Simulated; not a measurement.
# Ba2ReTb6Mg, PBE: a self-consistent calculation at fixed positions

Program: an electronic-structure code (development build), plane waves with its own PAW datasets. The cell is disordered. It was generated, and needn't be a real material.

## Input

Lengths are in Å, energies in eV and positions fractional. Keys for the starting density, mixing and convergence are left out.

```yaml
crystal:
  lattice:
    - [6.734859, -0.772373, 0.256514]
    - [0.151873, 6.937253, 1.292328]
    - [-0.124948, 0.286412, 5.535266]
  atoms:
    - { symbol: Ba, position: [0.481955, 0.768301, 0.390353] }
    - { symbol: Ba, position: [0.943511, 0.135433, 0.163716] }
    - { symbol: Re, position: [0.658196, 0.415525, 0.178588] }
    - { symbol: Tb, position: [0.254513, 0.573854, 0.900094] }
    - { symbol: Tb, position: [0.293151, 0.333415, 0.423771] }
    - { symbol: Tb, position: [0.675268, 0.397725, 0.684936] }
    - { symbol: Tb, position: [0.495321, 0.982376, 0.825419] }
    - { symbol: Tb, position: [0.063595, 0.96906, 0.711073] }
    - { symbol: Tb, position: [0.026434, 0.654075, 0.424855] }
    - { symbol: Mg, position: [0.785862, 0.763787, 0.038531] }
kpoints:
  mp_grid: { grid: [3, 3, 4], shift: [0.0, 0.5, 0.0] }
magnetization:
  spin_polarized: false
scf:
  occupations: { method: fermi_dirac }
  lower_state_search: "off"
hamiltonian:
  pseudopotentials: { kind: paw }
  xc: pbe
basis:
  ecutwfc: 420
```

## Result

- Free energy: -84315.3315 eV per cell, -8431.5332 eV per atom (its zero depends on the PAW datasets)
- Energy extrapolated to zero smearing: -84313.2941 eV per cell
- Valence electrons: 159
- k-points at the start of the run: 19
- Spin: not polarised

Electrons near each atom are the smooth valence density's integral over a sphere (radii in Å: Ba 1.40, Re 1.40, Tb 1.40, Mg 1.40). The spheres may overlap, only waves up to 11 Å⁻¹ are summed, and the values aren't ionic charges.

| Atom | Electrons |
|---|---|
| Ba 1 | 7.68 |
| Ba 2 | 7.62 |
| Re 3 | 13.67 |
| Tb 4 | 17.09 |
| Tb 5 | 17.25 |
| Tb 6 | 17.20 |
| Tb 7 | 17.13 |
| Tb 8 | 17.20 |
| Tb 9 | 17.18 |
| Mg 10 | 9.53 |

Long-wave Fourier components of the smooth valence density, as its integral over the cell times exp(-iG·r), in electrons:

| h k l | d, Å | Re | Im |
|---|---|---|---|
| 0 1 0 | 6.837 | -17.9 | 6.19 |
| 1 0 0 | 6.757 | -2.98 | -6.09 |
| 0 0 1 | 5.389 | -6.24 | 15.3 |
| 1 -1 0 | 5.033 | 2.39 | -16.7 |
| 0 1 1 | 4.818 | 5.74 | 29.4 |
| 1 1 0 | 4.607 | 11.3 | 14.2 |
| 1 0 1 | 4.276 | -4.03 | 5.36 |
| 1 0 -1 | 4.153 | -17.0 | 18.7 |
| 1 -1 -1 | 3.990 | -12.9 | 28.8 |
| 1 1 1 | 3.859 | 7.88 | 8.07 |
| 0 1 -1 | 3.819 | 11.7 | -10.8 |
| 1 -1 1 | 3.430 | -0.57 | 4.89 |
| 0 2 0 | 3.418 | 17.0 | 15.1 |
| 2 0 0 | 3.378 | -0.97 | -17.0 |

This state isn't known to be the ground state.
